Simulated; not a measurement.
# Co2Ge2Nd2, a composed functional: a self-consistent calculation at fixed positions

Program: an electronic-structure code (development build), plane waves with its own PAW datasets. The cell is a known structure type with other elements put in, at an estimated volume. It was generated, and needn't be a real material.

## Input

Lengths are in Å, energies in eV and positions fractional. Keys for the starting density, mixing and convergence are left out.

```yaml
crystal:
  lattice:
    - [4.166995, 0.0, 0.0]
    - [0.0, 4.166995, 0.0]
    - [0.0, 0.0, 6.860053]
  atoms:
    - { symbol: Co, position: [0.0, 0.0, 0.0] }
    - { symbol: Co, position: [0.5, 0.5, 0.0] }
    - { symbol: Ge, position: [0.0, 0.5, 0.83] }
    - { symbol: Ge, position: [0.5, 0.0, 0.17] }
    - { symbol: Nd, position: [0.0, 0.5, 0.33] }
    - { symbol: Nd, position: [0.5, 0.0, 0.67] }
kpoints:
  mp_grid: { grid: [4, 4, 3], shift: [0.5, 0.5, 0.0] }
magnetization:
  spin_polarized: false
scf:
  occupations: { method: fermi_dirac }
  lower_state_search: "off"
hamiltonian:
  pseudopotentials: { kind: paw }
  xc: { exchange: { b88: 0.73, slater: 0.27 }, correlation: lda }
basis:
  ecutwfc: 420
```

## Result

- Free energy: -33585.6630 eV per cell, -5597.6105 eV per atom (its zero depends on the PAW datasets)
- Energy extrapolated to zero smearing: -33585.0674 eV per cell
- Valence electrons: 90
- k-points at the start of the run: 6
- Spin: not polarised

Electrons near each atom are the smooth valence density's integral over a sphere (radii in Å: Co 1.39, Ge 1.40, Nd 1.40). The spheres may overlap, only waves up to 11 Å⁻¹ are summed, and the values aren't ionic charges.

| Atom | Electrons |
|---|---|
| Co 1 | 16.87 |
| Co 2 | 16.87 |
| Ge 3 | 13.25 |
| Ge 4 | 13.25 |
| Nd 5 | 11.65 |
| Nd 6 | 11.65 |

Long-wave Fourier components of the smooth valence density, as its integral over the cell times exp(-iG·r), in electrons:

| h k l | d, Å | Re | Im |
|---|---|---|---|
| 0 0 1 | 6.860 | 33.0 | 0.00 |
| 0 1 1 | 3.561 | 0.00 | -4.72 |
| 0 1 -1 | 3.561 | 0.00 | 4.72 |
| 1 0 1 | 3.561 | 0.00 | 4.72 |
| 1 0 -1 | 3.561 | 0.00 | -4.72 |
| 0 0 2 | 3.430 | 7.25 | 0.00 |
| 1 1 0 | 2.946 | -6.93 | 0.00 |
| 1 -1 0 | 2.946 | -6.93 | 0.00 |
| 1 1 1 | 2.707 | 20.7 | 0.00 |
| 1 1 -1 | 2.707 | 20.7 | 0.00 |
| 1 -1 1 | 2.707 | 20.7 | 0.00 |
| 1 -1 -1 | 2.707 | 20.7 | 0.00 |
| 0 1 2 | 2.648 | 0.00 | -24.5 |
| 0 1 -2 | 2.648 | 0.00 | 24.5 |

This state isn't known to be the ground state.
